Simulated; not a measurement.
# NdLi3, PBE: a self-consistent calculation at fixed positions

Program: an electronic-structure code (development build), plane waves with its own PAW datasets. The cell is a known structure type with other elements put in, then strained and with its atoms displaced. It was generated, and needn't be a real material.

## Input

Lengths are in Å, energies in eV and positions fractional. Keys for the starting density, mixing and convergence are left out.

```yaml
crystal:
  lattice:
    - [3.886125, -0.006248, -0.007936]
    - [-0.006248, 3.881772, 0.016624]
    - [-0.007936, 0.016624, 3.931655]
  atoms:
    - { symbol: Nd, position: [0.009376, 0.95812, 0.976563], spin: 3.0 }
    - { symbol: Li, position: [0.030927, 0.461749, 0.511355] }
    - { symbol: Li, position: [0.497027, 0.014781, 0.518737] }
    - { symbol: Li, position: [0.489058, 0.510404, 0.038593] }
kpoints:
  mp_grid: { grid: [5, 5, 5], shift: [0.0, 0.0, 0.5] }
magnetization:
  spin_polarized: true
scf:
  occupations: { method: fermi_dirac }
hamiltonian:
  pseudopotentials: { kind: paw }
  xc: pbe
basis:
  ecutwfc: 420
```

## Result

- Free energy: -7941.8767 eV per cell, -1985.4692 eV per atom (its zero depends on the PAW datasets)
- Energy extrapolated to zero smearing: -7941.7728 eV per cell
- Valence electrons: 23
- k-points at the start of the run: 63
- Spin: collinear
- Total spin moment of the cell: about 5.0 μB

Electrons near each atom are the smooth valence density's integral over a sphere (radii in Å: Nd 1.40, Li 1.40). The spheres may overlap, only waves up to 11 Å⁻¹ are summed, and the values aren't ionic charges. The spin moments are the program's own, from other spheres that don't overlap.

| Atom | Electrons | Spin moment, μB |
|---|---|---|
| Nd 1 | 11.88 | 3.53 |
| Li 2 | 3.09 | 0.13 |
| Li 3 | 3.09 | 0.12 |
| Li 4 | 3.10 | 0.12 |

Long-wave Fourier components of the smooth valence density, as its integral over the cell times exp(-iG·r), in electrons:

| h k l | d, Å | Re | Im |
|---|---|---|---|
| 0 0 1 | 3.932 | 6.40 | 1.17 |
| 1 0 0 | 3.886 | 6.41 | -1.13 |
| 0 1 0 | 3.882 | 6.22 | 1.66 |
| 0 1 1 | 2.774 | 3.78 | 3.55 |
| 1 0 -1 | 2.769 | 4.13 | -1.29 |
| 1 0 1 | 2.758 | 4.21 | 1.10 |
| 1 -1 0 | 2.751 | 3.98 | -1.09 |
| 0 1 -1 | 2.751 | 4.03 | 0.86 |
| 1 1 0 | 2.742 | 4.00 | 1.24 |
| 1 -1 -1 | 2.263 | 8.13 | -1.57 |
| 1 1 1 | 2.252 | 8.46 | 0.79 |
| 1 1 -1 | 2.246 | 8.70 | 0.87 |
| 1 -1 1 | 2.244 | 8.50 | -1.63 |
| 0 0 2 | 1.966 | 7.17 | -0.28 |

This state isn't known to be the ground state. An open f shell has many self-consistent states, and a run often ends in a higher one.
